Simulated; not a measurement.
# B2Na6Pd6, r2SCAN: a self-consistent calculation at fixed positions

Program: an electronic-structure code (development build), plane waves with its own PAW datasets. The cell is a known structure type with other elements put in, at an estimated volume. It was generated, and needn't be a real material.

## Input

Lengths are in Å, energies in eV and positions fractional. Keys for the starting density, mixing and convergence are left out.

```yaml
crystal:
  lattice:
    - [0.0, 6.343782, 0.0]
    - [5.641721, -3.171891, 0.0]
    - [-1.862791, 3.171891, -7.053574]
  atoms:
    - { symbol: B, position: [0.9217, 0.75, 0.75] }
    - { symbol: B, position: [0.0783, 0.25, 0.25] }
    - { symbol: Na, position: [0.61623, 0.30978, 0.5043] }
    - { symbol: Na, position: [0.81075, 0.19022, 0.9957] }
    - { symbol: Na, position: [0.38377, 0.69022, 0.4957] }
    - { symbol: Na, position: [0.18925, 0.80978, 0.0043] }
    - { symbol: Pd, position: [0.64347, 0.75, 0.75] }
    - { symbol: Pd, position: [0.35653, 0.25, 0.25] }
    - { symbol: Na, position: [0.5, 0.5, 0.0] }
    - { symbol: Na, position: [0.0, 0.0, 0.5] }
    - { symbol: Pd, position: [0.1934, 0.01779, 0.74679] }
    - { symbol: Pd, position: [0.9224, 0.48221, 0.75321] }
    - { symbol: Pd, position: [0.8066, 0.98221, 0.25321] }
    - { symbol: Pd, position: [0.0776, 0.51779, 0.24679] }
kpoints:
  mp_grid: { grid: [4, 4, 3], shift: [0.0, 0.0, 0.5] }
magnetization:
  spin_polarized: false
scf:
  occupations: { method: fermi_dirac }
  lower_state_search: "off"
hamiltonian:
  pseudopotentials: { kind: paw }
  xc: r2scan
basis:
  ecutwfc: 500
```

## Result

- Free energy: -51153.9568 eV per cell, -3653.8541 eV per atom (its zero depends on the PAW datasets)
- Energy extrapolated to zero smearing: -51153.8901 eV per cell
- Valence electrons: 168
- k-points at the start of the run: 26
- Spin: not polarised

Electrons near each atom are the smooth valence density's integral over a sphere (radii in Å: B 1.15, Na 1.40, Pd 1.40). The spheres may overlap, only waves up to 11 Å⁻¹ are summed, and the values aren't ionic charges.

| Atom | Electrons |
|---|---|
| B 1 | 4.54 |
| B 2 | 4.54 |
| Na 3 | 8.49 |
| Na 4 | 8.49 |
| Na 5 | 8.49 |
| Na 6 | 8.49 |
| Pd 7 | 17.62 |
| Pd 8 | 17.62 |
| Na 9 | 8.56 |
| Na 10 | 8.56 |
| Pd 11 | 17.60 |
| Pd 12 | 17.60 |
| Pd 13 | 17.60 |
| Pd 14 | 17.60 |

Long-wave Fourier components of the smooth valence density, as its integral over the cell times exp(-iG·r), in electrons:

| h k l | d, Å | Re | Im |
|---|---|---|---|
| 1 0 0 | 5.348 | 17.4 | 0.00 |
| 1 -1 1 | 5.348 | 17.4 | 0.00 |
| 0 1 -1 | 4.973 | 22.1 | 0.00 |
| 1 0 1 | 4.903 | -10.3 | 0.00 |
| 1 -1 0 | 4.903 | 10.3 | 0.00 |
| 0 1 1 | 3.864 | -29.6 | 0.00 |
| 1 0 -1 | 3.820 | 13.1 | 0.00 |
| 1 -1 2 | 3.820 | -13.1 | 0.00 |
| 0 0 2 | 3.527 | -39.3 | 0.00 |
| 1 0 2 | 3.363 | -25.3 | 0.00 |
| 1 -1 -1 | 3.363 | -25.3 | 0.00 |
| 1 1 0 | 3.235 | 4.58 | 0.00 |
| 1 -2 1 | 3.235 | -4.58 | 0.00 |
| 2 -1 1 | 3.172 | -5.67 | 0.00 |

This state isn't known to be the ground state.
